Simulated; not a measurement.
# Sc3SnB, a composed functional: a self-consistent calculation at fixed positions

Program: an electronic-structure code (development build), plane waves with its own PAW datasets. The cell is strained, with displaced atoms. It was generated, and needn't be a real material.

## Input

Lengths are in Å, energies in eV and positions fractional. Keys for the starting density, mixing and convergence are left out.

```yaml
crystal:
  lattice:
    - [4.547108, -0.014457, 0.052722]
    - [-0.014457, 4.437591, -0.07211]
    - [0.052722, -0.07211, 4.493637]
  atoms:
    - { symbol: Sc, position: [0.970189, 0.509115, 0.49659] }
    - { symbol: Sc, position: [0.493718, 0.980803, 0.504798] }
    - { symbol: Sc, position: [0.500285, 0.493588, 0.004551] }
    - { symbol: Sn, position: [0.006563, 0.020192, 0.006076] }
    - { symbol: B, position: [0.487251, 0.502542, 0.492831] }
kpoints:
  mp_grid: { grid: [4, 4, 4], shift: [0.0, 0.5, 0.0] }
magnetization:
  spin_polarized: false
scf:
  occupations: { method: fermi_dirac }
  lower_state_search: "off"
hamiltonian:
  pseudopotentials: { kind: paw }
  xc: { exchange: { pbe: 0.77, slater: 0.23 }, correlation: pbe }
basis:
  ecutwfc: 420
```

## Result

- Free energy: -12494.0917 eV per cell, -2498.8183 eV per atom (its zero depends on the PAW datasets)
- Energy extrapolated to zero smearing: -12494.0671 eV per cell
- Valence electrons: 50
- k-points at the start of the run: 32
- Spin: not polarised

Electrons near each atom are the smooth valence density's integral over a sphere (radii in Å: Sc 1.40, Sn 1.40, B 1.15). The spheres may overlap, only waves up to 11 Å⁻¹ are summed, and the values aren't ionic charges.

| Atom | Electrons |
|---|---|
| Sc 1 | 9.76 |
| Sc 2 | 9.82 |
| Sc 3 | 9.78 |
| Sn 4 | 12.39 |
| B 5 | 3.12 |

Long-wave Fourier components of the smooth valence density, as its integral over the cell times exp(-iG·r), in electrons:

| h k l | d, Å | Re | Im |
|---|---|---|---|
| 1 0 0 | 4.546 | -0.07 | 0.62 |
| 0 0 1 | 4.491 | 0.07 | -0.70 |
| 0 1 0 | 4.436 | -0.04 | -0.16 |
| 1 0 1 | 3.233 | 3.90 | -1.61 |
| 0 1 -1 | 3.208 | 3.78 | -2.90 |
| 1 -1 0 | 3.184 | 3.88 | -0.44 |
| 1 1 0 | 3.166 | 3.70 | -3.03 |
| 1 0 -1 | 3.159 | 3.75 | -0.80 |
| 0 1 1 | 3.106 | 3.49 | -2.24 |
| 1 -1 1 | 2.647 | 22.7 | 0.63 |
| 1 1 -1 | 2.596 | 22.3 | 1.12 |
| 1 1 1 | 2.579 | 22.1 | 0.06 |
| 1 -1 -1 | 2.551 | 22.0 | 1.66 |
| 2 0 0 | 2.273 | 20.9 | 1.64 |

This state isn't known to be the ground state.
